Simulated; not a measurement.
# CrN2Br2, a composed functional: a self-consistent calculation at fixed positions

Program: an electronic-structure code (development build), plane waves with its own PAW datasets. The cell is a known structure type with other elements put in, at an estimated volume. It was generated, and needn't be a real material.

## Input

Lengths are in Å, energies in eV and positions fractional. Keys for the starting density, mixing and convergence are left out.

```yaml
crystal:
  lattice:
    - [-3.95874561, 0.0, 0.0]
    - [0.0, -4.09773315, 4.09773315]
    - [0.0, 4.09773315, 4.09773315]
  atoms:
    - { symbol: Cr, position: [0.0, 0.0, 0.0] }
    - { symbol: "N", position: [0.0, 0.75, 0.25] }
    - { symbol: "N", position: [0.0, 0.25, 0.75] }
    - { symbol: Br, position: [0.5, 0.233, 0.233] }
    - { symbol: Br, position: [0.5, 0.767, 0.767] }
kpoints:
  mp_grid: { grid: [5, 3, 3], shift: [0.0, 0.5, 0.5] }
magnetization:
  spin_polarized: false
scf:
  occupations: { method: gaussian, width: 0.2185 }
  lower_state_search: "off"
hamiltonian:
  pseudopotentials: { kind: paw }
  xc: { exchange: { b88: 0.36, rpbe: 0.64 }, correlation: lyp }
basis:
  ecutwfc: 420
```

## Result

- Free energy: -9730.4659 eV per cell, -1946.0932 eV per atom (its zero depends on the PAW datasets)
- Energy extrapolated to zero smearing: -9730.3311 eV per cell
- Valence electrons: 38
- k-points at the start of the run: 12
- Spin: not polarised

Electrons near each atom are the smooth valence density's integral over a sphere (radii in Å: Cr 1.40, N 1.02, Br 1.40). The spheres may overlap, only waves up to 11 Å⁻¹ are summed, and the values aren't ionic charges.

| Atom | Electrons |
|---|---|
| Cr 1 | 13.07 |
| N 2 | 4.23 |
| N 3 | 4.23 |
| Br 4 | 5.88 |
| Br 5 | 5.88 |

Long-wave Fourier components of the smooth valence density, as its integral over the cell times exp(-iG·r), in electrons:

| h k l | d, Å | Re | Im |
|---|---|---|---|
| 0 0 1 | 5.795 | 13.3 | 0.00 |
| 0 1 0 | 5.795 | 13.3 | 0.00 |
| 0 1 1 | 4.098 | 10.5 | 0.00 |
| 0 1 -1 | 4.098 | 11.4 | 0.00 |
| 1 0 0 | 3.959 | 10.2 | 0.00 |
| 1 0 1 | 3.269 | 9.00 | 0.00 |
| 1 0 -1 | 3.269 | 9.00 | 0.00 |
| 1 1 0 | 3.269 | 9.00 | 0.00 |
| 1 -1 0 | 3.269 | 9.00 | 0.00 |
| 0 0 2 | 2.897 | -2.24 | 0.00 |
| 0 2 0 | 2.897 | -2.24 | 0.00 |
| 1 1 1 | 2.847 | 20.2 | 0.00 |
| 1 1 -1 | 2.847 | -2.21 | 0.00 |
| 1 -1 1 | 2.847 | -2.21 | 0.00 |

This state isn't known to be the ground state.
